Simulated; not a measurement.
# Ru2AlNb, PBE0: a self-consistent calculation at fixed positions

Program: an electronic-structure code (development build), plane waves with its own PAW datasets. The cell is strained, with displaced atoms. It was generated, and needn't be a real material.

## Input

Lengths are in Å, energies in eV and positions fractional. Keys for the starting density, mixing and convergence are left out.

```yaml
crystal:
  lattice:
    - [-4.9e-05, 3.096938, 3.09364]
    - [3.08969, -0.012515, 3.106106]
    - [3.083002, 3.102717, -0.005827]
  atoms:
    - { symbol: Ru, position: [0.261709, 0.2435, 0.240043] }
    - { symbol: Ru, position: [0.759727, 0.743498, 0.736924] }
    - { symbol: Al, position: [0.991949, 0.999685, 0.00603] }
    - { symbol: Nb, position: [0.491714, 0.518092, 0.489295] }
kpoints:
  mp_grid: { grid: [3, 3, 3], shift: [0, 0, 0] }
magnetization:
  spin_polarized: false
scf:
  occupations: { method: fermi_dirac }
hamiltonian:
  pseudopotentials: { kind: paw }
  xc: pbe0
basis:
  ecutwfc: 420
```

## Result

The hybrid ran on the mesh above. Its free energy and density were then corrected to a 5×5×5 mesh, by adding the change that a PBE run showed between the two meshes.

- Free energy: -16855.2207 eV per cell, -4213.8052 eV per atom (its zero depends on the PAW datasets)
- Valence electrons: 48
- k-points at the start of the run: 14
- Spin: not polarised

Electrons near each atom are the smooth valence density's integral over a sphere (radii in Å: Ru 1.40, Al 1.40, Nb 1.40). The spheres may overlap, only waves up to 11 Å⁻¹ are summed, and the values aren't ionic charges.

| Atom | Electrons |
|---|---|
| Ru 1 | 15.37 |
| Ru 2 | 15.37 |
| Al 3 | 2.46 |
| Nb 4 | 11.44 |

Long-wave Fourier components of the smooth valence density, as the integral over the cell of the density times exp(-iG·r), in electrons:

| h k l | d, Å | Re | Im |
|---|---|---|---|
| 0 1 0 | 3.590 | -6.99 | 0.92 |
| 0 0 1 | 3.579 | -7.24 | -0.59 |
| 1 0 0 | 3.571 | -7.15 | -0.36 |
| 1 1 1 | 3.571 | -6.66 | -0.01 |
| 1 0 1 | 3.106 | -12.5 | 0.75 |
| 1 1 0 | 3.103 | -12.4 | 0.14 |
| 0 1 1 | 3.086 | -12.2 | -2.62 |
| 0 1 -1 | 2.202 | 17.5 | -1.20 |
| 1 -1 0 | 2.192 | 17.3 | -0.73 |
| 1 2 1 | 2.191 | 17.4 | 0.69 |
| 2 1 1 | 2.189 | 17.4 | -0.04 |
| 1 1 2 | 2.187 | 17.3 | 1.87 |
| 1 0 -1 | 2.186 | 17.3 | -1.90 |
| 1 -1 1 | 1.876 | -3.44 | -0.73 |

This state isn't known to be the ground state.
